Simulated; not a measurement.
# CoPt2Cr, PBE: a self-consistent calculation at fixed positions

Program: an electronic-structure code (development build), plane waves with its own PAW datasets. The cell matches entry 1525473 of the Crystallography Open Database, at 1.007 times its volume per atom.

## Input

Lengths are in Å, energies in eV and positions fractional. Keys for the starting density, mixing and convergence are left out.

```yaml
crystal:
  lattice:
    - [3.827331, 0.0, 0.0]
    - [0.0, 3.827331, 0.0]
    - [0.0, 0.0, 3.754171]
  atoms:
    - { symbol: Co, position: [0.5, 0.5, 0.0] }
    - { symbol: Pt, position: [0.0, 0.5, 0.5] }
    - { symbol: Pt, position: [0.5, 0.0, 0.5] }
    - { symbol: Cr, position: [0.0, 0.0, 0.0] }
kpoints:
  mp_grid: { grid: [5, 5, 5], shift: [0.0, 0.0, 0.0] }
magnetization:
  spin_polarized: false
scf:
  occupations: { method: fermi_dirac }
  lower_state_search: "off"
hamiltonian:
  pseudopotentials: { kind: paw }
  xc: pbe
basis:
  ecutwfc: 420
```

## Result

- Free energy: -33550.1356 eV per cell, -8387.5339 eV per atom (its zero depends on the PAW datasets)
- Energy extrapolated to zero smearing: -33549.9988 eV per cell
- Valence electrons: 67
- k-points at the start of the run: 18
- Spin: not polarised

Electrons near each atom are the smooth valence density's integral over a sphere (radii in Å: Co 1.39, Pt 1.40, Cr 1.40). The spheres may overlap, only waves up to 11 Å⁻¹ are summed, and the values aren't ionic charges.

| Atom | Electrons |
|---|---|
| Co 1 | 16.77 |
| Pt 2 | 17.20 |
| Pt 3 | 17.20 |
| Cr 4 | 13.50 |

Long-wave Fourier components of the smooth valence density, as its integral over the cell times exp(-iG·r), in electrons:

| h k l | d, Å | Re | Im |
|---|---|---|---|
| 0 1 0 | 3.827 | -3.26 | 0.00 |
| 1 0 0 | 3.827 | -3.26 | 0.00 |
| 0 0 1 | 3.754 | -1.18 | 0.00 |
| 1 1 0 | 2.706 | 1.07 | 0.00 |
| 1 -1 0 | 2.706 | 1.07 | 0.00 |
| 0 1 1 | 2.680 | -3.22 | 0.00 |
| 0 1 -1 | 2.680 | -3.22 | 0.00 |
| 1 0 1 | 2.680 | -3.22 | 0.00 |
| 1 0 -1 | 2.680 | -3.22 | 0.00 |
| 1 1 1 | 2.195 | 32.2 | 0.00 |
| 1 1 -1 | 2.195 | 32.2 | 0.00 |
| 1 -1 1 | 2.195 | 32.2 | 0.00 |
| 1 -1 -1 | 2.195 | 32.2 | 0.00 |
| 0 2 0 | 1.914 | 27.1 | 0.00 |

This state isn't known to be the ground state.
